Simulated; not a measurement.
# Rb2WNaF6, PBE +U: a self-consistent calculation at fixed positions

Program: an electronic-structure code (development build), plane waves with its own PAW datasets. The cell is a known structure type with other elements put in, at an estimated volume. It was generated, and needn't be a real material.

## Input

Lengths are in Å, energies in eV and positions fractional. Keys for the starting density, mixing and convergence are left out.

```yaml
crystal:
  lattice:
    - [0.0, 4.277573, 4.277573]
    - [4.277573, 0.0, 4.277573]
    - [4.277573, 4.277573, 0.0]
  atoms:
    - { symbol: Rb, position: [0.25, 0.25, 0.25] }
    - { symbol: Rb, position: [0.75, 0.75, 0.75] }
    - { symbol: W, position: [0.0, 0.0, 0.0] }
    - { symbol: Na, position: [0.5, 0.5, 0.5] }
    - { symbol: F, position: [0.765, 0.235, 0.235] }
    - { symbol: F, position: [0.235, 0.765, 0.235] }
    - { symbol: F, position: [0.235, 0.765, 0.765] }
    - { symbol: F, position: [0.765, 0.235, 0.765] }
    - { symbol: F, position: [0.235, 0.235, 0.765] }
    - { symbol: F, position: [0.765, 0.765, 0.235] }
kpoints:
  mp_grid: { grid: [4, 4, 4], shift: [0.0, 0.0, 0.0] }
magnetization:
  spin_polarized: true
scf:
  occupations: { method: fermi_dirac }
hamiltonian:
  pseudopotentials: { kind: paw }
  xc: pbe
  hubbard:
    projectors: all-electron-ortho-atomic
    sites: [{ species: W, l: d, u_eff: 2.98 }, { species: F, l: p, u_eff: 0.0 }]
    v: [{ species: [W, F], l: [d, p], v: 1.12, r_cut: 2.413 }]
basis:
  ecutwfc: 420
```

## Result

- Free energy: -23263.4807 eV per cell, -2326.3481 eV per atom (its zero depends on the PAW datasets)
- Energy extrapolated to zero smearing: -23263.4807 eV per cell
- Valence electrons: 83
- k-points at the start of the run: 8
- Spin: collinear
- Total spin moment of the cell: about 3.0 μB

Electrons near each atom are the smooth valence density's integral over a sphere (radii in Å: Rb 1.40, W 1.40, Na 1.40, F 0.96). The spheres may overlap, only waves up to 11 Å⁻¹ are summed, and the values aren't ionic charges. The spin moments are the program's own, from other spheres that don't overlap.

| Atom | Electrons | Spin moment, μB |
|---|---|---|
| Rb 1 | 7.46 | 0.00 |
| Rb 2 | 7.46 | 0.00 |
| W 3 | 12.94 | 1.34 |
| Na 4 | 8.46 | 0.00 |
| F 5 | 6.75 | 0.05 |
| F 6 | 6.75 | 0.05 |
| F 7 | 6.75 | 0.05 |
| F 8 | 6.75 | 0.05 |
| F 9 | 6.75 | 0.05 |
| F 10 | 6.75 | 0.05 |

Long-wave Fourier components of the smooth valence density, as its integral over the cell times exp(-iG·r), in electrons:

| h k l | d, Å | Re | Im |
|---|---|---|---|
| 0 0 1 | 4.939 | 6.50 | 0.00 |
| 0 1 0 | 4.939 | 6.50 | 0.00 |
| 1 0 0 | 4.939 | 6.50 | 0.00 |
| 1 1 1 | 4.939 | 6.50 | 0.00 |
| 0 1 1 | 4.278 | 18.4 | 0.00 |
| 1 0 1 | 4.278 | 18.4 | 0.00 |
| 1 1 0 | 4.278 | 18.4 | 0.00 |
| 0 1 -1 | 3.025 | 11.8 | 0.00 |
| 1 0 -1 | 3.025 | 11.8 | 0.00 |
| 1 1 2 | 3.025 | 11.8 | 0.00 |
| 1 2 1 | 3.025 | 11.8 | 0.00 |
| 1 -1 0 | 3.025 | 11.8 | 0.00 |
| 2 1 1 | 3.025 | 11.8 | 0.00 |
| 0 1 2 | 2.579 | -1.00 | 0.00 |

This state isn't known to be the ground state.
